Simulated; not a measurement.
# Br2Mn6S6, r2SCAN: a self-consistent calculation at fixed positions

Program: an electronic-structure code (development build), plane waves with its own PAW datasets. The cell is a known structure type with other elements put in, at an estimated volume. It was generated, and needn't be a real material.

## Input

Lengths are in Å, energies in eV and positions fractional. Keys for the starting density, mixing and convergence are left out.

```yaml
crystal:
  lattice:
    - [6.49356777, 0.0, 0.0]
    - [-0.50157179, 6.47416649, 0.0]
    - [-0.50157179, -0.54193298, 6.45144892]
  atoms:
    - { symbol: Br, position: [0.18894, 0.18894, 0.18894] }
    - { symbol: Br, position: [0.81106, 0.81106, 0.81106] }
    - { symbol: Mn, position: [0.22024, 0.40792, 0.54803] }
    - { symbol: Mn, position: [0.54803, 0.22024, 0.40792] }
    - { symbol: Mn, position: [0.40792, 0.54803, 0.22024] }
    - { symbol: Mn, position: [0.77976, 0.59208, 0.45197] }
    - { symbol: Mn, position: [0.45197, 0.77976, 0.59208] }
    - { symbol: Mn, position: [0.59208, 0.45197, 0.77976] }
    - { symbol: S, position: [0.37551, 0.13347, 0.7199] }
    - { symbol: S, position: [0.7199, 0.37551, 0.13347] }
    - { symbol: S, position: [0.13347, 0.7199, 0.37551] }
    - { symbol: S, position: [0.62449, 0.86653, 0.2801] }
    - { symbol: S, position: [0.2801, 0.62449, 0.86653] }
    - { symbol: S, position: [0.86653, 0.2801, 0.62449] }
kpoints:
  mp_grid: { grid: [3, 3, 3], shift: [0.5, 0.5, 0.5] }
magnetization:
  spin_polarized: false
scf:
  occupations: { method: gaussian, width: 0.0208 }
  lower_state_search: "off"
hamiltonian:
  pseudopotentials: { kind: paw }
  xc: r2scan
basis:
  ecutwfc: 500
```

## Result

- Free energy: -34446.1029 eV per cell, -2460.4359 eV per atom (its zero depends on the PAW datasets)
- Energy extrapolated to zero smearing: -34446.1008 eV per cell
- Valence electrons: 140
- k-points at the start of the run: 6
- Spin: not polarised

Electrons near each atom are the smooth valence density's integral over a sphere (radii in Å: Br 1.40, Mn 1.40, S 1.32). The spheres may overlap, only waves up to 11 Å⁻¹ are summed, and the values aren't ionic charges.

| Atom | Electrons |
|---|---|
| Br 1 | 6.05 |
| Br 2 | 6.05 |
| Mn 3 | 14.49 |
| Mn 4 | 14.49 |
| Mn 5 | 14.49 |
| Mn 6 | 14.49 |
| Mn 7 | 14.49 |
| Mn 8 | 14.49 |
| S 9 | 5.30 |
| S 10 | 5.30 |
| S 11 | 5.30 |
| S 12 | 5.30 |
| S 13 | 5.30 |
| S 14 | 5.30 |

Long-wave Fourier components of the smooth valence density, as its integral over the cell times exp(-iG·r), in electrons:

| h k l | d, Å | Re | Im |
|---|---|---|---|
| 0 0 1 | 6.451 | -41.8 | 0.00 |
| 0 1 0 | 6.451 | -41.8 | 0.00 |
| 1 0 0 | 6.451 | -41.8 | 0.00 |
| 1 -1 0 | 4.766 | 12.0 | 0.00 |
| 0 1 -1 | 4.766 | 12.0 | 0.00 |
| 1 0 -1 | 4.766 | 12.0 | 0.00 |
| 0 1 1 | 4.382 | 6.53 | 0.00 |
| 1 1 0 | 4.382 | 6.53 | 0.00 |
| 1 0 1 | 4.382 | 6.53 | 0.00 |
| 1 1 -1 | 3.833 | 7.90 | 0.00 |
| 1 -1 1 | 3.833 | 7.90 | 0.00 |
| 1 -1 -1 | 3.833 | 7.90 | 0.00 |
| 1 1 1 | 3.447 | 25.7 | 0.00 |
| 0 0 2 | 3.226 | -4.20 | 0.00 |

This state isn't known to be the ground state.
